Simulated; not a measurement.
# CaDyS2N, BLYP: a self-consistent calculation at fixed positions

Program: an electronic-structure code (development build), plane waves with its own PAW datasets. The cell is a crystal's, with a point defect. It was generated, and needn't be a real material.

## Input

Lengths are in Å, energies in eV and positions fractional. Keys for the starting density, mixing and convergence are left out.

```yaml
crystal:
  lattice:
    - [1.984698, 3.403193, 0.013759]
    - [-1.951958, 3.384291, -0.124042]
    - [-1.713463, 1.006553, 7.366966]
  atoms:
    - { symbol: Ca, position: [0.094693, 0.957408, 0.008438] }
    - { symbol: Dy, position: [0.524076, 0.918324, 0.515104] }
    - { symbol: S, position: [0.249676, 0.570696, 0.693284] }
    - { symbol: S, position: [0.796887, 0.381912, 0.303705] }
    - { symbol: "N", position: [0.056312, 0.888661, 0.342786] }
kpoints:
  mp_grid: { grid: [5, 5, 3], shift: [0.5, 0.5, 0.5] }
magnetization:
  spin_polarized: false
scf:
  occupations: { method: fermi_dirac }
  lower_state_search: "off"
hamiltonian:
  pseudopotentials: { kind: paw }
  xc: blyp
basis:
  ecutwfc: 420
```

## Result

- Free energy: -14649.2536 eV per cell, -2929.8507 eV per atom (its zero depends on the PAW datasets)
- Energy extrapolated to zero smearing: -14649.0214 eV per cell
- Valence electrons: 47
- k-points at the start of the run: 38
- Spin: not polarised

Electrons near each atom are the smooth valence density's integral over a sphere (radii in Å: Ca 1.40, Dy 1.40, S 1.32, N 1.02). The spheres may overlap, only waves up to 11 Å⁻¹ are summed, and the values aren't ionic charges.

| Atom | Electrons |
|---|---|
| Ca 1 | 8.39 |
| Dy 2 | 18.20 |
| S 3 | 5.51 |
| S 4 | 5.95 |
| N 5 | 5.04 |

Long-wave Fourier components of the smooth valence density, as its integral over the cell times exp(-iG·r), in electrons:

| h k l | d, Å | Re | Im |
|---|---|---|---|
| 0 0 1 | 7.438 | -15.6 | -2.66 |
| 0 0 2 | 3.719 | 13.6 | 0.03 |
| 1 0 0 | 3.400 | -4.04 | -2.99 |
| 1 1 0 | 3.370 | -0.66 | -5.44 |
| 0 1 1 | 3.309 | -7.42 | -8.20 |
| 0 1 0 | 3.308 | 15.2 | 10.1 |
| 1 0 -1 | 3.228 | 11.8 | 0.68 |
| 1 1 1 | 3.217 | 11.6 | -2.29 |
| 1 0 1 | 2.972 | 18.6 | -9.10 |
| 1 1 -1 | 2.941 | 17.5 | 5.97 |
| 0 1 2 | 2.801 | 18.4 | 6.86 |
| 0 1 -1 | 2.800 | -4.41 | -3.90 |
| 1 1 2 | 2.660 | -8.03 | -2.02 |
| 1 0 -2 | 2.658 | -7.20 | -5.27 |

This state isn't known to be the ground state.
